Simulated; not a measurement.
# Ni2SnV, PBE: a self-consistent calculation at fixed positions

Program: an electronic-structure code (development build), plane waves with its own PAW datasets. The cell matches entry 1522212 of the Crystallography Open Database, at 0.989 times its volume per atom.

## Input

Lengths are in Å, energies in eV and positions fractional. Keys for the starting density, mixing and convergence are left out.

```yaml
crystal:
  lattice:
    - [0.0, 3.006005, 3.006005]
    - [3.006005, 0.0, 3.006005]
    - [3.006005, 3.006005, 0.0]
  atoms:
    - { symbol: Ni, position: [0.25, 0.25, 0.25] }
    - { symbol: Ni, position: [0.75, 0.75, 0.75] }
    - { symbol: Sn, position: [0.0, 0.0, 0.0] }
    - { symbol: V, position: [0.5, 0.5, 0.5] }
kpoints:
  mp_grid: { grid: [5, 5, 5], shift: [0.0, 0.0, 0.0] }
magnetization:
  spin_polarized: false
scf:
  occupations: { method: fermi_dirac }
  lower_state_search: "off"
hamiltonian:
  pseudopotentials: { kind: paw }
  xc: pbe
basis:
  ecutwfc: 420
```

## Result

- Free energy: -20616.5358 eV per cell, -5154.1340 eV per atom (its zero depends on the PAW datasets)
- Energy extrapolated to zero smearing: -20616.4536 eV per cell
- Valence electrons: 63
- k-points at the start of the run: 10
- Spin: not polarised

Electrons near each atom are the smooth valence density's integral over a sphere (radii in Å: Ni 1.38, Sn 1.40, V 1.40). The spheres may overlap, only waves up to 11 Å⁻¹ are summed, and the values aren't ionic charges.

| Atom | Electrons |
|---|---|
| Ni 1 | 17.93 |
| Ni 2 | 17.93 |
| Sn 3 | 12.68 |
| V 4 | 12.28 |

Long-wave Fourier components of the smooth valence density, as its integral over the cell times exp(-iG·r), in electrons:

| h k l | d, Å | Re | Im |
|---|---|---|---|
| 0 0 1 | 3.471 | -0.02 | 0.00 |
| 0 1 0 | 3.471 | -0.02 | 0.00 |
| 1 0 0 | 3.471 | -0.02 | 0.00 |
| 1 1 1 | 3.471 | -0.02 | 0.00 |
| 0 1 1 | 3.006 | -10.8 | 0.00 |
| 1 0 1 | 3.006 | -10.8 | 0.00 |
| 1 1 0 | 3.006 | -10.8 | 0.00 |
| 0 1 -1 | 2.126 | 33.7 | 0.00 |
| 1 0 -1 | 2.126 | 33.7 | 0.00 |
| 1 1 2 | 2.126 | 33.7 | 0.00 |
| 1 2 1 | 2.126 | 33.7 | 0.00 |
| 1 -1 0 | 2.126 | 33.7 | 0.00 |
| 2 1 1 | 2.126 | 33.7 | 0.00 |
| 0 1 2 | 1.813 | -0.48 | 0.00 |

This state isn't known to be the ground state.
